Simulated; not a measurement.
# B4Ag2, a composed functional: a self-consistent calculation at fixed positions

Program: an electronic-structure code (development build), plane waves with its own PAW datasets. The cell is strained, with displaced atoms. It was generated, and needn't be a real material.

## Input

Lengths are in Å, energies in eV and positions fractional. Keys for the starting density, mixing and convergence are left out.

```yaml
crystal:
  lattice:
    - [4.469524, 2.575083, 0.005048]
    - [-1.49803, 2.589266, 0.006345]
    - [-0.000701, 0.007509, 3.233862]
  atoms:
    - { symbol: B, position: [0.179111, 0.462782, 0.492703] }
    - { symbol: B, position: [0.625054, 0.006911, 0.564455] }
    - { symbol: B, position: [0.340353, 0.029139, 0.516056] }
    - { symbol: B, position: [0.830024, 0.474268, 0.550641] }
    - { symbol: Ag, position: [0.024146, 0.960684, 0.962733] }
    - { symbol: Ag, position: [0.504801, 0.507787, 0.065254] }
kpoints:
  mp_grid: { grid: [2, 4, 4], shift: [0, 0, 0] }
magnetization:
  spin_polarized: false
scf:
  occupations: { method: fermi_dirac }
hamiltonian:
  pseudopotentials: { kind: paw }
  xc: { preset: r2scan0, exx: 0.109 }
basis:
  ecutwfc: 500
```

## Result

The hybrid ran on the mesh above. Its free energy and density were then corrected to a 4×6×6 mesh, by adding the change that an r2SCAN run showed between the two meshes.

- Free energy: -15826.1353 eV per cell, -2637.6892 eV per atom (its zero depends on the PAW datasets)
- Valence electrons: 50
- k-points at the start of the run: 20
- Spin: not polarised

Electrons near each atom are the smooth valence density's integral over a sphere (radii in Å: B 1.15, Ag 1.40). The spheres may overlap, only waves up to 11 Å⁻¹ are summed, and the values aren't ionic charges.

| Atom | Electrons |
|---|---|
| B 1 | 3.58 |
| B 2 | 3.66 |
| B 3 | 3.98 |
| B 4 | 3.27 |
| Ag 5 | 18.69 |
| Ag 6 | 18.84 |

Long-wave Fourier components of the smooth valence density, as its integral over the cell times exp(-iG·r), in electrons:

| h k l | d, Å | Re | Im |
|---|---|---|---|
| 1 0 0 | 5.158 | -0.98 | -2.38 |
| 0 0 1 | 3.234 | 18.7 | -0.96 |
| 0 1 0 | 2.991 | -0.23 | 2.73 |
| 1 0 1 | 2.742 | 0.92 | 6.10 |
| 1 0 -1 | 2.737 | 1.03 | -8.12 |
| 1 -1 0 | 2.590 | 19.4 | -4.25 |
| 1 1 0 | 2.586 | 19.6 | 0.02 |
| 2 0 0 | 2.579 | 20.1 | -4.03 |
| 0 1 1 | 2.201 | -0.12 | 9.41 |
| 0 1 -1 | 2.191 | 0.44 | -2.86 |
| 1 -1 -1 | 2.024 | 15.6 | -1.15 |
| 1 1 1 | 2.024 | 17.1 | -1.41 |
| 1 -1 1 | 2.019 | 17.4 | -4.87 |
| 2 0 1 | 2.018 | 16.8 | -4.55 |

This state isn't known to be the ground state.
